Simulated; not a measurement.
# Mn2Ga2IrNi, a composed functional: a self-consistent calculation at fixed positions

Program: an electronic-structure code (development build), plane waves with its own PAW datasets. The cell is a crystal's, with a point defect. It was generated, and needn't be a real material.

## Input

Lengths are in Å, energies in eV and positions fractional. Keys for the starting density, mixing and convergence are left out.

```yaml
crystal:
  lattice:
    - [-2.808215, 5.808314, 2.88026]
    - [2.848805, 0.002373, 2.916104]
    - [2.852756, 2.927216, -0.001578]
  atoms:
    - { symbol: Mn, position: [0.009229, 0.02303, 0.994695] }
    - { symbol: Mn, position: [0.497093, 0.504219, 0.008017] }
    - { symbol: Ga, position: [0.124437, 0.387069, 0.237697] }
    - { symbol: Ga, position: [0.625297, 0.866588, 0.265994] }
    - { symbol: Ir, position: [0.252162, 0.761238, 0.477551] }
    - { symbol: Ni, position: [0.745658, 0.240416, 0.501771] }
kpoints:
  mp_grid: { grid: [3, 5, 5], shift: [0.5, 0.0, 0.0] }
magnetization:
  spin_polarized: false
scf:
  occupations: { method: cold, width: 0.0436 }
  lower_state_search: "off"
hamiltonian:
  pseudopotentials: { kind: paw }
  xc: { exchange: { b88: 0.77, rpw86: 0.23 }, correlation: pbesol }
basis:
  ecutwfc: 420
```

## Result

- Free energy: -33287.2412 eV per cell, -5547.8735 eV per atom (its zero depends on the PAW datasets)
- Energy extrapolated to zero smearing: -33287.2414 eV per cell
- Valence electrons: 91
- k-points at the start of the run: 38
- Spin: not polarised

Electrons near each atom are the smooth valence density's integral over a sphere (radii in Å: Mn 1.40, Ga 1.40, Ir 1.40, Ni 1.38). The spheres may overlap, only waves up to 11 Å⁻¹ are summed, and the values aren't ionic charges.

| Atom | Electrons |
|---|---|
| Mn 1 | 14.37 |
| Mn 2 | 14.38 |
| Ga 3 | 12.67 |
| Ga 4 | 12.48 |
| Ir 5 | 15.94 |
| Ni 6 | 17.49 |

Long-wave Fourier components of the smooth valence density, as its integral over the cell times exp(-iG·r), in electrons:

| h k l | d, Å | Re | Im |
|---|---|---|---|
| 1 0 0 | 6.622 | -0.64 | 0.76 |
| 1 0 1 | 3.519 | 0.05 | -4.48 |
| 0 1 0 | 3.509 | 0.67 | -3.61 |
| 0 1 1 | 3.452 | -0.32 | 2.52 |
| 0 0 1 | 3.344 | -3.27 | -20.7 |
| 1 1 1 | 3.342 | -2.83 | 14.9 |
| 1 -1 0 | 3.338 | -3.38 | 20.5 |
| 2 0 0 | 3.311 | -3.13 | -20.5 |
| 2 0 1 | 2.915 | 25.5 | 0.88 |
| 1 1 0 | 2.908 | 25.2 | -1.59 |
| 1 -1 -1 | 2.841 | 24.9 | -0.01 |
| 2 1 1 | 2.666 | 0.36 | -5.45 |
| 1 0 -1 | 2.638 | 2.86 | -6.75 |
| 2 -1 0 | 2.636 | -1.25 | -3.64 |

This state isn't known to be the ground state.
